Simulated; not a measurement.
# Zr2Te2Ge2, PBE: a self-consistent calculation at fixed positions

Program: an electronic-structure code (development build), plane waves with its own PAW datasets. The cell is strained, with displaced atoms. It was generated, and needn't be a real material.

## Input

Lengths are in Å, energies in eV and positions fractional. Keys for the starting density, mixing and convergence are left out.

```yaml
crystal:
  lattice:
    - [3.840665, 0.018868, 0.130689]
    - [0.018868, 3.575973, 0.031114]
    - [0.293453, 0.069864, 8.830684]
  atoms:
    - { symbol: Zr, position: [0.97429, 0.516809, 0.243726] }
    - { symbol: Zr, position: [0.518829, 0.970739, 0.751597] }
    - { symbol: Te, position: [0.006116, 0.454077, 0.623255] }
    - { symbol: Te, position: [0.487608, 0.993637, 0.397199] }
    - { symbol: Ge, position: [0.964507, 0.000765, 0.98831] }
    - { symbol: Ge, position: [0.515766, 0.462901, 0.984285] }
kpoints:
  mp_grid: { grid: [5, 5, 2], shift: [0.0, 0.0, 0.5] }
magnetization:
  spin_polarized: false
scf:
  occupations: { method: fermi_dirac }
  lower_state_search: "off"
hamiltonian:
  pseudopotentials: { kind: paw }
  xc: pbe
basis:
  ecutwfc: 420
```

## Result

- Free energy: -30921.0806 eV per cell, -5153.5134 eV per atom (its zero depends on the PAW datasets)
- Energy extrapolated to zero smearing: -30921.0506 eV per cell
- Valence electrons: 84
- k-points at the start of the run: 25
- Spin: not polarised

Electrons near each atom are the smooth valence density's integral over a sphere (radii in Å: Zr 1.40, Te 1.40, Ge 1.40). The spheres may overlap, only waves up to 11 Å⁻¹ are summed, and the values aren't ionic charges.

| Atom | Electrons |
|---|---|
| Zr 1 | 10.02 |
| Zr 2 | 10.26 |
| Te 3 | 14.36 |
| Te 4 | 14.30 |
| Ge 5 | 13.22 |
| Ge 6 | 13.24 |

Long-wave Fourier components of the smooth valence density, as its integral over the cell times exp(-iG·r), in electrons:

| h k l | d, Å | Re | Im |
|---|---|---|---|
| 0 0 1 | 8.815 | 4.54 | 3.75 |
| 0 0 2 | 4.407 | 9.62 | 3.00 |
| 1 0 0 | 3.834 | -0.30 | 4.36 |
| 1 0 1 | 3.605 | 0.70 | 4.02 |
| 0 1 0 | 3.575 | 0.70 | -3.08 |
| 1 0 -1 | 3.433 | 1.04 | 4.48 |
| 0 1 1 | 3.332 | 0.98 | -0.77 |
| 0 1 -1 | 3.295 | -3.03 | -0.39 |
| 1 0 2 | 2.994 | -2.48 | -18.3 |
| 0 0 3 | 2.938 | 27.1 | 2.90 |
| 1 0 -2 | 2.801 | -2.12 | 19.6 |
| 0 1 2 | 2.799 | 0.15 | 13.4 |
| 0 1 -2 | 2.755 | 4.91 | -20.4 |
| 1 1 0 | 2.627 | -8.61 | -0.48 |

This state isn't known to be the ground state.
